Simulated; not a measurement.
# Lu2Sr2Cu2S6, a composed functional: a self-consistent calculation at fixed positions

Program: an electronic-structure code (development build), plane waves with its own PAW datasets. The cell is a slab in vacuum. It was generated, and needn't be a real material.

## Input

Lengths are in Å, energies in eV and positions fractional. Keys for the starting density, mixing and convergence are left out.

```yaml
crystal:
  lattice:
    - [10.819687, 0.0, 0.0]
    - [0.516575, -6.432449, 0.0]
    - [0.0, 0.0, 11.212782]
  atoms:
    - { symbol: Lu, position: [0.113694, 0.106744, 0.273167] }
    - { symbol: Lu, position: [0.548578, 0.061466, 0.124724] }
    - { symbol: Sr, position: [0.859747, 0.61092, 0.272374] }
    - { symbol: Sr, position: [0.359521, 0.601146, 0.277288] }
    - { symbol: Cu, position: [0.822173, 0.120794, 0.191738] }
    - { symbol: Cu, position: [0.273518, 0.971818, 0.045218] }
    - { symbol: S, position: [0.968436, 0.309935, 0.098246] }
    - { symbol: S, position: [0.449487, 0.739828, 0.030389] }
    - { symbol: S, position: [0.132841, 0.780814, 0.149072] }
    - { symbol: S, position: [0.648599, 0.338404, 0.218486] }
    - { symbol: S, position: [0.785289, 0.860961, 0.076116] }
    - { symbol: S, position: [0.314529, 0.215305, 0.160618] }
kpoints:
  mp_grid: { grid: [2, 3, 1], shift: [0.0, 0.0, 0.0] }
magnetization:
  spin_polarized: false
scf:
  occupations: { method: fermi_dirac }
  lower_state_search: "off"
hamiltonian:
  pseudopotentials: { kind: paw }
  xc: { exchange: { rpw86: 0.15, pbe: 0.85 }, correlation: lyp }
basis:
  ecutwfc: 420
```

## Result

- Free energy: -55263.3961 eV per cell, -4605.2830 eV per atom (its zero depends on the PAW datasets)
- Energy extrapolated to zero smearing: -55263.3072 eV per cell
- Valence electrons: 144
- k-points at the start of the run: 4
- Spin: not polarised

Electrons near each atom are the smooth valence density's integral over a sphere (radii in Å: Lu 1.40, Sr 1.40, Cu 1.40, S 1.32). The spheres may overlap, only waves up to 11 Å⁻¹ are summed, and the values aren't ionic charges.

| Atom | Electrons |
|---|---|
| Lu 1 | 22.86 |
| Lu 2 | 22.88 |
| Sr 3 | 8.00 |
| Sr 4 | 7.98 |
| Cu 5 | 18.75 |
| Cu 6 | 18.68 |
| S 7 | 5.19 |
| S 8 | 5.25 |
| S 9 | 5.31 |
| S 10 | 5.42 |
| S 11 | 5.29 |
| S 12 | 5.52 |

Long-wave Fourier components of the smooth valence density, as its integral over the cell times exp(-iG·r), in electrons:

| h k l | d, Å | Re | Im |
|---|---|---|---|
| 0 0 1 | 11.213 | 58.7 | -103 |
| 1 0 0 | 10.785 | 0.33 | -10.0 |
| 1 0 1 | 7.773 | -17.2 | -13.4 |
| 1 0 -1 | 7.773 | -16.6 | 4.72 |
| 0 1 0 | 6.432 | 56.5 | -21.7 |
| 1 1 0 | 5.730 | 6.38 | -20.0 |
| 0 0 2 | 5.606 | -33.0 | -53.6 |
| 0 1 1 | 5.580 | 11.2 | -37.9 |
| 0 1 -1 | 5.580 | 60.7 | 33.2 |
| 2 0 0 | 5.393 | -10.6 | 0.10 |
| 1 -1 0 | 5.340 | -10.4 | -2.80 |
| 1 1 1 | 5.102 | -15.4 | -14.5 |
| 1 1 -1 | 5.102 | 1.65 | 5.16 |
| 1 0 2 | 4.974 | -12.7 | 5.78 |

This state isn't known to be the ground state.
